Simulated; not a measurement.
# Sr2I8Ce2, RPBE +U: a self-consistent calculation at fixed positions

Program: an electronic-structure code (development build), plane waves with its own PAW datasets. The cell matches entry 1534541 of the Crystallography Open Database, at 0.962 times its volume per atom.

## Input

Lengths are in Å, energies in eV and positions fractional. Keys for the starting density, mixing and convergence are left out.

```yaml
crystal:
  lattice:
    - [-4.4603259, 7.29693455, 4.1643911]
    - [2.80363596, -7.29693455, 4.1643911]
    - [4.4603259, 7.29693455, -4.1643911]
  atoms:
    - { symbol: Sr, position: [0.13564, 0.75, 0.88564] }
    - { symbol: Sr, position: [0.86436, 0.25, 0.11436] }
    - { symbol: I, position: [0.73941, 0.37331, 0.5068] }
    - { symbol: I, position: [0.13349, 0.12669, 0.8661] }
    - { symbol: I, position: [0.26059, 0.62669, 0.4932] }
    - { symbol: I, position: [0.86651, 0.87331, 0.1339] }
    - { symbol: Ce, position: [0.49963, 0.25, 0.74963] }
    - { symbol: Ce, position: [0.50037, 0.75, 0.25037] }
    - { symbol: I, position: [0.79752, 0.15137, 0.70683] }
    - { symbol: I, position: [0.55546, 0.34863, 0.14615] }
    - { symbol: I, position: [0.20248, 0.84863, 0.29317] }
    - { symbol: I, position: [0.44454, 0.65137, 0.85385] }
kpoints:
  mp_grid: { grid: [3, 4, 3], shift: [0.5, 0.0, 0.0] }
magnetization:
  spin_polarized: false
scf:
  occupations: { method: methfessel_paxton, width: 0.0105 }
hamiltonian:
  pseudopotentials: { kind: paw }
  xc: rpbe
  hubbard:
    projectors: all-electron-ortho-atomic
    sites: [{ species: Ce, l: f, u: 7.27, j: 0.46 }]
basis:
  ecutwfc: 420
```

## Result

- Free energy: -80461.1254 eV per cell, -6705.0938 eV per atom (its zero depends on the PAW datasets)
- Energy extrapolated to zero smearing: -80461.1254 eV per cell
- Valence electrons: 180
- k-points at the start of the run: 19 (the crystal's symmetry wasn't imposed)
- Spin: not polarised

Electrons near each atom are the smooth valence density's integral over a sphere (radii in Å: Sr 1.40, I 1.40, Ce 1.40). The spheres may overlap, only waves up to 11 Å⁻¹ are summed, and the values aren't ionic charges.

| Atom | Electrons |
|---|---|
| Sr 1 | 7.98 |
| Sr 2 | 7.98 |
| I 3 | 15.19 |
| I 4 | 15.19 |
| I 5 | 15.19 |
| I 6 | 15.19 |
| Ce 7 | 9.39 |
| Ce 8 | 9.39 |
| I 9 | 15.17 |
| I 10 | 15.17 |
| I 11 | 15.17 |
| I 12 | 15.17 |

Eigenvalues of the Hubbard occupation matrices (for one spin):

- Ce 7 4f: 0.00 0.00 0.00 0.00 0.01 0.01 0.64
- Ce 8 4f: 0.00 0.00 0.00 0.00 0.01 0.01 0.64

Long-wave Fourier components of the smooth valence density, as its integral over the cell times exp(-iG·r), in electrons:

| h k l | d, Å | Re | Im |
|---|---|---|---|
| 1 -1 1 | 7.297 | 23.5 | 0.00 |
| 0 1 -1 | 7.234 | -10.2 | 0.00 |
| 1 0 0 | 7.234 | -10.2 | 0.00 |
| 1 -1 0 | 6.402 | -12.1 | 0.00 |
| 0 0 1 | 6.402 | 12.1 | 0.00 |
| 2 -1 0 | 4.646 | 1.79 | 0.00 |
| 0 1 -2 | 4.646 | -1.79 | 0.00 |
| 1 -2 2 | 4.201 | 17.8 | 0.00 |
| 2 -1 1 | 4.201 | 17.8 | 0.00 |
| 1 1 -1 | 4.164 | -11.0 | 0.01 |
| 1 -2 1 | 4.101 | -5.28 | 0.00 |
| 1 0 1 | 4.101 | 5.28 | 0.00 |
| 2 -2 1 | 4.017 | 14.9 | 0.01 |
| 1 -1 2 | 4.017 | -14.9 | 0.01 |

This state isn't known to be the ground state.
